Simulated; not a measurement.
# Sn3O4F3Sr, r2SCAN: a self-consistent calculation at fixed positions

Program: an electronic-structure code (development build), plane waves with its own PAW datasets. The cell is disordered. It was generated, and needn't be a real material.

## Input

Lengths are in Å, energies in eV and positions fractional. Keys for the starting density, mixing and convergence are left out.

```yaml
crystal:
  lattice:
    - [5.656996, 0.436092, 0.13626]
    - [-0.061646, 6.507582, -0.23145]
    - [0.039035, -0.341912, 6.104995]
  atoms:
    - { symbol: Sn, position: [0.606293, 0.400067, 0.055761] }
    - { symbol: Sn, position: [0.068285, 0.836064, 0.263274] }
    - { symbol: Sn, position: [0.251091, 0.811578, 0.757149] }
    - { symbol: O, position: [0.706399, 0.94326, 0.554747] }
    - { symbol: O, position: [0.524224, 0.691485, 0.396014] }
    - { symbol: O, position: [0.430304, 0.126737, 0.354974] }
    - { symbol: F, position: [0.797827, 0.799496, 0.855287] }
    - { symbol: F, position: [0.154247, 0.483292, 0.990735] }
    - { symbol: F, position: [0.536744, 0.808304, 0.089052] }
    - { symbol: O, position: [0.445974, 0.171855, 0.708392] }
    - { symbol: Sr, position: [0.958191, 0.355669, 0.542697] }
kpoints:
  mp_grid: { grid: [3, 3, 3], shift: [0.5, 0.0, 0.0] }
magnetization:
  spin_polarized: false
scf:
  occupations: { method: fermi_dirac, width: 0.0143 }
  lower_state_search: "off"
hamiltonian:
  pseudopotentials: { kind: paw }
  xc: r2scan
basis:
  ecutwfc: 500
```

## Result

- Free energy: -26358.5514 eV per cell, -2396.2319 eV per atom (its zero depends on the PAW datasets)
- Energy extrapolated to zero smearing: -26358.5466 eV per cell
- Valence electrons: 97
- k-points at the start of the run: 14
- Spin: not polarised

Electrons near each atom are the smooth valence density's integral over a sphere (radii in Å: Sn 1.40, O 0.95, F 0.96, Sr 1.40). The spheres may overlap, only waves up to 11 Å⁻¹ are summed, and the values aren't ionic charges.

| Atom | Electrons |
|---|---|
| Sn 1 | 11.78 |
| Sn 2 | 11.85 |
| Sn 3 | 11.81 |
| O 4 | 5.22 |
| O 5 | 5.31 |
| O 6 | 5.26 |
| F 7 | 6.60 |
| F 8 | 6.64 |
| F 9 | 6.60 |
| O 10 | 5.30 |
| Sr 11 | 7.84 |

Long-wave Fourier components of the smooth valence density, as its integral over the cell times exp(-iG·r), in electrons:

| h k l | d, Å | Re | Im |
|---|---|---|---|
| 0 1 0 | 6.469 | 3.98 | 18.4 |
| 0 0 1 | 6.086 | 4.89 | -0.41 |
| 1 0 0 | 5.660 | -9.70 | -2.88 |
| 0 1 -1 | 4.655 | -14.5 | 2.17 |
| 1 1 0 | 4.414 | 2.19 | 3.43 |
| 0 1 1 | 4.239 | -12.4 | 7.29 |
| 1 0 1 | 4.213 | -2.18 | 2.17 |
| 1 -1 0 | 4.121 | -7.28 | -8.38 |
| 1 0 -1 | 4.079 | -7.18 | -1.26 |
| 1 1 -1 | 3.640 | 8.00 | 11.3 |
| 1 -1 1 | 3.552 | 0.07 | -11.7 |
| 1 1 1 | 3.509 | 4.11 | -2.08 |
| 1 -1 -1 | 3.288 | 8.94 | 2.82 |
| 0 2 0 | 3.235 | -14.7 | 26.3 |

This state isn't known to be the ground state.
